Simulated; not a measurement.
# Fe2O4, PBE +U: a self-consistent calculation at fixed positions

Program: an electronic-structure code (development build), plane waves with its own PAW datasets. The cell is a known structure type with other elements put in, at an estimated volume. It was generated, and needn't be a real material.

## Input

Lengths are in Å, energies in eV and positions fractional. Keys for the starting density, mixing and convergence are left out.

```yaml
crystal:
  lattice:
    - [4.62243927, 0.0, 0.0]
    - [0.0, 4.62243927, 0.0]
    - [0.0, 0.0, 3.03856821]
  atoms:
    - { symbol: Fe, position: [0.0, 0.0, 0.0], spin: 4.0 }
    - { symbol: Fe, position: [0.5, 0.5, 0.5], spin: -4.0 }
    - { symbol: O, position: [0.304, 0.304, 0.0] }
    - { symbol: O, position: [0.696, 0.696, 0.0] }
    - { symbol: O, position: [0.804, 0.196, 0.5] }
    - { symbol: O, position: [0.196, 0.804, 0.5] }
kpoints:
  mp_grid: { grid: [4, 4, 6], shift: [0.5, 0.5, 0.5] }
magnetization:
  spin_polarized: true
scf:
  occupations: { method: fermi_dirac, width: 0.0153 }
hamiltonian:
  pseudopotentials: { kind: paw }
  xc: pbe
  hubbard:
    projectors: all-electron-ortho-atomic
    sites: [{ species: Fe, l: d, u_eff: 4.9 }]
basis:
  ecutwfc: 420
```

## Result

- Free energy: -11221.6283 eV per cell, -1870.2714 eV per atom (its zero depends on the PAW datasets)
- Energy extrapolated to zero smearing: -11221.6270 eV per cell
- Valence electrons: 56
- k-points at the start of the run: 18
- Spin: collinear
- Total spin moment of the cell: about -8.1 μB

Electrons near each atom are the smooth valence density's integral over a sphere (radii in Å: Fe 1.40, O 0.95). The spheres may overlap, only waves up to 11 Å⁻¹ are summed, and the values aren't ionic charges. The spin moments are the program's own, from other spheres that don't overlap.

| Atom | Electrons | Spin moment, μB |
|---|---|---|
| Fe 1 | 15.88 | -3.66 |
| Fe 2 | 15.88 | -3.66 |
| O 3 | 5.61 | -0.01 |
| O 4 | 5.61 | -0.01 |
| O 5 | 5.61 | -0.01 |
| O 6 | 5.61 | -0.01 |

Long-wave Fourier components of the smooth valence density, as its integral over the cell times exp(-iG·r), in electrons:

| h k l | d, Å | Re | Im |
|---|---|---|---|
| 1 1 0 | 3.269 | 25.1 | 0.00 |
| 1 -1 0 | 3.269 | 25.1 | 0.00 |
| 0 1 1 | 2.539 | 14.8 | 0.00 |
| 0 1 -1 | 2.539 | 14.8 | 0.00 |
| 1 0 1 | 2.539 | 14.8 | 0.00 |
| 1 0 -1 | 2.539 | 14.8 | 0.00 |
| 0 2 0 | 2.311 | 7.76 | 0.00 |
| 2 0 0 | 2.311 | 7.76 | 0.00 |
| 1 1 1 | 2.225 | -12.2 | 0.00 |
| 1 1 -1 | 2.225 | -12.2 | 0.00 |
| 1 -1 1 | 2.225 | 12.2 | 0.00 |
| 1 -1 -1 | 2.225 | 12.2 | 0.00 |
| 1 2 0 | 2.067 | 7.43 | 0.00 |
| 1 -2 0 | 2.067 | -7.43 | 0.00 |

This state isn't known to be the ground state.
